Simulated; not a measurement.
# AlCaF6, a composed functional: a self-consistent calculation at fixed positions

Program: an electronic-structure code (development build), plane waves with its own PAW datasets. The cell is a known structure type with other elements put in, then strained and with its atoms displaced. It was generated, and needn't be a real material.

## Input

Lengths are in Å, energies in eV and positions fractional. Keys for the starting density, mixing and convergence are left out.

```yaml
crystal:
  lattice:
    - [2.582249, 4.525739, -0.085918]
    - [-2.789021, 4.645119, 0.049515]
    - [-0.050815, -3.075535, 4.589312]
  atoms:
    - { symbol: Al, position: [0.984818, 0.012754, 0.959284] }
    - { symbol: Ca, position: [0.491778, 0.499123, 0.490332] }
    - { symbol: F, position: [0.195811, 0.666591, 0.780867] }
    - { symbol: F, position: [0.96524, 0.23869, 0.823382] }
    - { symbol: F, position: [0.650906, 0.925088, 0.781995] }
    - { symbol: F, position: [0.795214, 0.396159, 0.242986] }
    - { symbol: F, position: [0.088463, 0.777496, 0.224947] }
    - { symbol: F, position: [0.359888, 0.106261, 0.213875] }
kpoints:
  mp_grid: { grid: [4, 4, 4], shift: [0.5, 0.5, 0.0] }
magnetization:
  spin_polarized: false
scf:
  occupations: { method: cold, width: 0.1704 }
  lower_state_search: "off"
hamiltonian:
  pseudopotentials: { kind: paw }
  xc: { exchange: r2scan, correlation: pbesol }
basis:
  ecutwfc: 500
```

## Result

- Free energy: -7243.6396 eV per cell, -905.4550 eV per atom (its zero depends on the PAW datasets)
- Energy extrapolated to zero smearing: -7243.6482 eV per cell
- Valence electrons: 55
- k-points at the start of the run: 32
- Spin: not polarised

Electrons near each atom are the smooth valence density's integral over a sphere (radii in Å: Al 1.40, Ca 1.40, F 0.96). The spheres may overlap, only waves up to 11 Å⁻¹ are summed, and the values aren't ionic charges.

| Atom | Electrons |
|---|---|
| Al 1 | 4.77 |
| Ca 2 | 8.48 |
| F 3 | 6.77 |
| F 4 | 6.80 |
| F 5 | 6.80 |
| F 6 | 6.66 |
| F 7 | 6.67 |
| F 8 | 6.72 |

Long-wave Fourier components of the smooth valence density, as its integral over the cell times exp(-iG·r), in electrons:

| h k l | d, Å | Re | Im |
|---|---|---|---|
| 0 0 1 | 4.573 | 1.96 | -0.78 |
| 0 1 0 | 4.521 | -2.10 | 0.43 |
| 1 1 -1 | 4.359 | -1.55 | -0.95 |
| 1 0 0 | 4.249 | 1.68 | -1.85 |
| 1 0 -1 | 3.873 | 12.1 | -1.87 |
| 0 1 -1 | 3.818 | 12.9 | -3.74 |
| 1 1 0 | 3.793 | 7.87 | -0.42 |
| 0 1 1 | 2.830 | 3.73 | 1.05 |
| 1 1 -2 | 2.759 | 3.26 | -2.95 |
| 1 2 -1 | 2.707 | -10.2 | 2.95 |
| 1 -1 0 | 2.681 | -7.48 | -1.52 |
| 1 0 1 | 2.675 | 5.29 | 0.74 |
| 2 1 -1 | 2.604 | -8.06 | 2.58 |
| 1 0 -2 | 2.400 | -6.06 | -1.85 |

This state isn't known to be the ground state.
